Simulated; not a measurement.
# RbF3V, ωPBEh: a self-consistent calculation at fixed positions

Program: an electronic-structure code (development build), plane waves with its own PAW datasets. The cell is strained, with displaced atoms. It was generated, and needn't be a real material.

## Input

Lengths are in Å, energies in eV and positions fractional. Keys for the starting density, mixing and convergence are left out.

```yaml
crystal:
  lattice:
    - [4.212657, -0.022444, 0.012659]
    - [-0.022444, 4.082986, -0.056954]
    - [0.012659, -0.056954, 4.146227]
  atoms:
    - { symbol: Rb, position: [0.946926, 0.990729, 0.005575] }
    - { symbol: F, position: [0.527586, 0.467929, 0.954848] }
    - { symbol: F, position: [0.956153, 0.482848, 0.542161] }
    - { symbol: F, position: [0.513589, 0.991479, 0.484931] }
    - { symbol: V, position: [0.501669, 0.459976, 0.509366], spin: 2.0 }
kpoints:
  mp_grid: { grid: [4, 5, 4], shift: [0, 0, 0] }
magnetization:
  spin_polarized: true
scf:
  occupations: { method: fermi_dirac }
hamiltonian:
  pseudopotentials: { kind: paw }
  xc: wpbeh
basis:
  ecutwfc: 420
```

## Result

- Free energy: -8612.5111 eV per cell, -1722.5022 eV per atom (its zero depends on the PAW datasets)
- Energy extrapolated to zero smearing: -8612.5111 eV per cell
- Valence electrons: 43
- k-points at the start of the run: 42
- Spin: collinear
- Total spin moment of the cell: about 3.0 μB

Electrons near each atom are the smooth valence density's integral over a sphere (radii in Å: Rb 1.40, F 0.96, V 1.40). The spheres may overlap, only waves up to 11 Å⁻¹ are summed, and the values aren't ionic charges. The spin moments are the program's own, from other spheres that don't overlap.

| Atom | Electrons | Spin moment, μB |
|---|---|---|
| Rb 1 | 7.50 | 0.00 |
| F 2 | 6.81 | 0.03 |
| F 3 | 6.79 | 0.03 |
| F 4 | 6.80 | 0.03 |
| V 5 | 12.72 | 2.04 |

Long-wave Fourier components of the smooth valence density, as its integral over the cell times exp(-iG·r), in electrons:

| h k l | d, Å | Re | Im |
|---|---|---|---|
| 1 0 0 | 4.212 | -10.9 | 5.38 |
| 0 0 1 | 4.145 | -10.5 | 3.20 |
| 0 1 0 | 4.082 | -9.98 | -3.72 |
| 1 0 1 | 2.963 | 6.77 | 0.00 |
| 0 1 -1 | 2.949 | 6.11 | 5.62 |
| 1 -1 0 | 2.947 | 6.19 | -3.23 |
| 1 0 -1 | 2.946 | 7.85 | 0.48 |
| 1 1 0 | 2.916 | 6.66 | 1.79 |
| 0 1 1 | 2.869 | 7.14 | -2.53 |
| 1 -1 1 | 2.430 | 10.6 | 1.87 |
| 1 1 -1 | 2.403 | 9.08 | 0.17 |
| 1 -1 -1 | 2.375 | 8.50 | 0.28 |
| 1 1 1 | 2.367 | 9.66 | 2.02 |
| 2 0 0 | 2.106 | 19.7 | 1.27 |

This state isn't known to be the ground state. A hybrid can settle in a wrong state on a partly filled d or f shell, so these values are doubtful.
